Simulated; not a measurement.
# SbClBa2, a composed functional: a self-consistent calculation at fixed positions

Program: an electronic-structure code (development build), plane waves with its own PAW datasets. The cell is a known structure type with other elements put in, then strained and with its atoms displaced. It was generated, and needn't be a real material.

## Input

Lengths are in Å, energies in eV and positions fractional. Keys for the starting density, mixing and convergence are left out.

```yaml
crystal:
  lattice:
    - [2.215507, 3.938433, 0.005002]
    - [-2.419289, 4.056087, -0.055442]
    - [-2.252558, 1.34364, 7.535514]
  atoms:
    - { symbol: Sb, position: [0.686172, 0.903974, 0.528918] }
    - { symbol: Cl, position: [0.036422, 0.007928, 0.981895] }
    - { symbol: Ba, position: [0.338371, 0.409432, 0.75035] }
    - { symbol: Ba, position: [0.720431, 0.474798, 0.316759] }
kpoints:
  mp_grid: { grid: [5, 5, 3], shift: [0.0, 0.0, 0.5] }
magnetization:
  spin_polarized: false
scf:
  occupations: { method: fermi_dirac }
  lower_state_search: "off"
hamiltonian:
  pseudopotentials: { kind: paw }
  xc: { exchange: rpbe, correlation: pbe }
basis:
  ecutwfc: 420
```

## Result

- Free energy: -19499.0040 eV per cell, -4874.7510 eV per atom (its zero depends on the PAW datasets)
- Energy extrapolated to zero smearing: -19499.0039 eV per cell
- Valence electrons: 42
- k-points at the start of the run: 38
- Spin: not polarised

Electrons near each atom are the smooth valence density's integral over a sphere (radii in Å: Sb 1.40, Cl 1.28, Ba 1.40). The spheres may overlap, only waves up to 11 Å⁻¹ are summed, and the values aren't ionic charges.

| Atom | Electrons |
|---|---|
| Sb 1 | 13.51 |
| Cl 2 | 6.25 |
| Ba 3 | 7.49 |
| Ba 4 | 7.51 |

Long-wave Fourier components of the smooth valence density, as its integral over the cell times exp(-iG·r), in electrons:

| h k l | d, Å | Re | Im |
|---|---|---|---|
| 0 0 1 | 7.572 | -10.7 | 3.97 |
| 0 1 1 | 4.011 | -1.06 | -3.63 |
| 1 1 0 | 3.941 | -2.97 | 4.92 |
| 0 1 0 | 3.889 | 4.50 | 2.39 |
| 1 0 0 | 3.873 | -3.18 | 9.68 |
| 0 0 2 | 3.786 | 6.30 | 0.97 |
| 1 1 1 | 3.753 | 2.70 | -7.68 |
| 1 0 -1 | 3.687 | 2.12 | -10.5 |
| 1 1 -1 | 3.284 | 19.6 | -2.40 |
| 0 1 2 | 3.278 | 19.9 | 2.64 |
| 1 0 1 | 3.250 | 13.2 | -12.8 |
| 0 1 -1 | 3.086 | -2.83 | -7.02 |
| 1 1 2 | 2.982 | -0.21 | 6.46 |
| 1 0 -2 | 2.945 | 1.60 | 5.85 |

This state isn't known to be the ground state.
